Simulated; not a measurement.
# AlCaAg2, r2SCAN: a self-consistent calculation at fixed positions

Program: an electronic-structure code (development build), plane waves with its own PAW datasets. The cell is a known structure type with other elements put in, then strained and with its atoms displaced. It was generated, and needn't be a real material.

## Input

Lengths are in Å, energies in eV and positions fractional. Keys for the starting density, mixing and convergence are left out.

```yaml
crystal:
  lattice:
    - [-0.001956, 3.378436, 3.367745]
    - [3.36548, -0.000548, 3.366337]
    - [3.36824, 3.379788, -0.003308]
  atoms:
    - { symbol: Al, position: [0.066739, 0.925298, 0.993689] }
    - { symbol: Ca, position: [0.525256, 0.504519, 0.503567] }
    - { symbol: Ag, position: [0.332441, 0.219203, 0.265527] }
    - { symbol: Ag, position: [0.71584, 0.752657, 0.78499] }
kpoints:
  mp_grid: { grid: [5, 5, 5], shift: [0.5, 0.0, 0.5] }
magnetization:
  spin_polarized: false
scf:
  occupations: { method: fermi_dirac }
  lower_state_search: "off"
hamiltonian:
  pseudopotentials: { kind: paw }
  xc: r2scan
basis:
  ecutwfc: 500
```

## Result

- Free energy: -17570.4495 eV per cell, -4392.6124 eV per atom (its zero depends on the PAW datasets)
- Energy extrapolated to zero smearing: -17570.4227 eV per cell
- Valence electrons: 51
- k-points at the start of the run: 63
- Spin: not polarised

Electrons near each atom are the smooth valence density's integral over a sphere (radii in Å: Al 1.40, Ca 1.40, Ag 1.40). The spheres may overlap, only waves up to 11 Å⁻¹ are summed, and the values aren't ionic charges.

| Atom | Electrons |
|---|---|
| Al 1 | 1.99 |
| Ca 2 | 8.63 |
| Ag 3 | 18.18 |
| Ag 4 | 18.20 |

Long-wave Fourier components of the smooth valence density, as its integral over the cell times exp(-iG·r), in electrons:

| h k l | d, Å | Re | Im |
|---|---|---|---|
| 0 0 1 | 3.897 | -3.88 | -0.09 |
| 1 0 0 | 3.894 | -16.2 | 2.21 |
| 0 1 0 | 3.892 | -2.70 | 0.99 |
| 1 1 1 | 3.891 | 0.21 | 0.23 |
| 1 0 1 | 3.379 | -18.1 | 6.57 |
| 1 1 0 | 3.369 | -19.5 | 0.56 |
| 0 1 1 | 3.368 | -20.1 | 1.99 |
| 0 1 -1 | 2.386 | 24.4 | 5.03 |
| 1 1 2 | 2.386 | 23.3 | -8.60 |
| 1 -1 0 | 2.385 | 22.2 | -4.93 |
| 2 1 1 | 2.385 | 20.3 | -7.95 |
| 1 0 -1 | 2.383 | 23.1 | -0.47 |
| 1 2 1 | 2.380 | 24.6 | -3.75 |
| 1 0 2 | 2.037 | -0.04 | -1.09 |

This state isn't known to be the ground state.
